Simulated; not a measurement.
# I4GaNi, a composed functional: a self-consistent calculation at fixed positions

Program: an electronic-structure code (development build), plane waves with its own PAW datasets. The cell is a known structure type with other elements put in, then strained and with its atoms displaced. It was generated, and needn't be a real material.

## Input

Lengths are in Å, energies in eV and positions fractional. Keys for the starting density, mixing and convergence are left out.

```yaml
crystal:
  lattice:
    - [0.005271, 6.004975, -0.017195]
    - [6.069297, 0.005271, -0.018164]
    - [3.054338, 3.021268, -5.732327]
  atoms:
    - { symbol: I, position: [0.671406, 0.607572, 0.221402] }
    - { symbol: I, position: [0.370978, 0.944387, 0.731505] }
    - { symbol: I, position: [0.117069, 0.155878, 0.212157] }
    - { symbol: I, position: [0.887248, 0.296927, 0.781087] }
    - { symbol: Ga, position: [0.736938, 0.25902, 0.51845] }
    - { symbol: Ni, position: [0.494817, 0.570236, 0.979981] }
kpoints:
  mp_grid: { grid: [4, 4, 3], shift: [0.0, 0.5, 0.5] }
magnetization:
  spin_polarized: false
scf:
  occupations: { method: fermi_dirac }
  lower_state_search: "off"
hamiltonian:
  pseudopotentials: { kind: paw }
  xc: { exchange: r2scan, correlation: pbesol }
basis:
  ecutwfc: 500
```

## Result

- Free energy: -39797.0350 eV per cell, -6632.8392 eV per atom (its zero depends on the PAW datasets)
- Energy extrapolated to zero smearing: -39796.9184 eV per cell
- Valence electrons: 99
- k-points at the start of the run: 24
- Spin: not polarised

Electrons near each atom are the smooth valence density's integral over a sphere (radii in Å: I 1.40, Ga 1.40, Ni 1.38). The spheres may overlap, only waves up to 11 Å⁻¹ are summed, and the values aren't ionic charges.

| Atom | Electrons |
|---|---|
| I 1 | 15.22 |
| I 2 | 15.24 |
| I 3 | 15.10 |
| I 4 | 15.14 |
| Ga 5 | 12.34 |
| Ni 6 | 17.33 |

Long-wave Fourier components of the smooth valence density, as its integral over the cell times exp(-iG·r), in electrons:

| h k l | d, Å | Re | Im |
|---|---|---|---|
| 0 0 1 | 5.715 | 12.1 | 3.54 |
| 0 1 1 | 5.374 | -10.2 | 24.0 |
| 0 1 0 | 5.347 | -9.31 | -15.8 |
| 1 0 1 | 5.328 | -7.85 | -13.5 |
| 1 0 0 | 5.303 | -12.4 | 12.5 |
| 1 1 1 | 4.272 | 3.59 | -5.49 |
| 1 -1 0 | 4.265 | 5.30 | 4.93 |
| 1 1 2 | 3.435 | 19.8 | 39.8 |
| 1 -1 -1 | 3.418 | 29.2 | 48.9 |
| 1 -1 1 | 3.418 | 22.6 | -30.1 |
| 1 1 0 | 3.408 | 19.2 | -48.0 |
| 0 1 2 | 3.235 | -17.9 | -1.90 |
| 1 0 2 | 3.225 | -19.1 | 6.74 |
| 0 1 -1 | 3.218 | -18.6 | 4.13 |

This state isn't known to be the ground state.
